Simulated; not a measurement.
# Si2Cu3Dy2, a composed functional +U: a self-consistent calculation at fixed positions

Program: an electronic-structure code (development build), plane waves with its own PAW datasets. The cell is a known structure type with other elements put in, at an estimated volume. It was generated, and needn't be a real material.

## Input

Lengths are in Å, energies in eV and positions fractional. Keys for the starting density, mixing and convergence are left out.

```yaml
crystal:
  lattice:
    - [0.0, 3.9481096, 0.0]
    - [4.96705571, -1.9740548, 0.0]
    - [1.22624827, 0.0, -6.33445286]
  atoms:
    - { symbol: Si, position: [0.0933, 0.1866, 0.3604] }
    - { symbol: Si, position: [0.9067, 0.8134, 0.6396] }
    - { symbol: Cu, position: [0.3055, 0.611, 0.8658] }
    - { symbol: Cu, position: [0.6945, 0.389, 0.1342] }
    - { symbol: Dy, position: [0.61961, 0.23922, 0.67754] }
    - { symbol: Dy, position: [0.38039, 0.76078, 0.32246] }
    - { symbol: Cu, position: [0.0, 0.0, 0.0] }
kpoints:
  mp_grid: { grid: [5, 4, 3], shift: [0.5, 0.0, 0.5] }
magnetization:
  spin_polarized: false
scf:
  occupations: { method: fermi_dirac }
hamiltonian:
  pseudopotentials: { kind: paw }
  xc: { exchange: r2scan, correlation: pbesol }
  hubbard:
    projectors: atomic
    sites:
      - { species: Cu, l: d, u_eff: 1.27 }
      - { species: Dy, l: f, u_eff: 5.7 }
basis:
  ecutwfc: 500
```

## Result

- Free energy: -42438.1823 eV per cell, -6062.5975 eV per atom (its zero depends on the PAW datasets)
- Energy extrapolated to zero smearing: -42438.0807 eV per cell
- Valence electrons: 105
- k-points at the start of the run: 31
- Spin: not polarised

Electrons near each atom are the smooth valence density's integral over a sphere (radii in Å: Si 1.40, Cu 1.40, Dy 1.40). The spheres may overlap, only waves up to 11 Å⁻¹ are summed, and the values aren't ionic charges.

| Atom | Electrons |
|---|---|
| Si 1 | 3.62 |
| Si 2 | 3.62 |
| Cu 3 | 18.48 |
| Cu 4 | 18.48 |
| Dy 5 | 18.04 |
| Dy 6 | 18.04 |
| Cu 7 | 18.45 |

Eigenvalues of the Hubbard occupation matrices (for one spin):

- Cu 3 3d: 0.97 0.99 0.99 0.99 0.99
- Cu 4 3d: 0.97 0.99 0.99 0.99 0.99
- Dy 5 4f: 0.00 0.00 0.88 0.99 0.99 1.00 1.00
- Dy 6 4f: 0.00 0.00 0.88 0.99 0.99 1.00 1.00
- Cu 7 3d: 0.98 0.99 0.99 0.99 0.99

Long-wave Fourier components of the smooth valence density, as its integral over the cell times exp(-iG·r), in electrons:

| h k l | d, Å | Re | Im |
|---|---|---|---|
| 0 0 1 | 6.335 | 21.9 | 0.00 |
| 0 1 0 | 4.877 | -4.90 | 0.00 |
| 0 1 1 | 4.277 | 6.46 | 0.00 |
| 1 0 0 | 3.660 | -13.1 | 0.00 |
| 1 -1 0 | 3.660 | -13.1 | 0.00 |
| 0 1 -1 | 3.552 | -9.95 | 0.00 |
| 1 0 1 | 3.272 | 19.0 | 0.00 |
| 1 -1 -1 | 3.272 | 19.0 | 0.00 |
| 0 0 2 | 3.167 | -5.12 | 0.00 |
| 1 0 -1 | 3.075 | 11.3 | 0.00 |
| 1 -1 1 | 3.075 | 11.3 | 0.00 |
| 0 1 2 | 2.922 | -20.4 | 0.00 |
| 1 1 0 | 2.510 | 50.2 | 0.00 |
| 1 -2 0 | 2.510 | 50.2 | 0.00 |

This state isn't known to be the ground state.
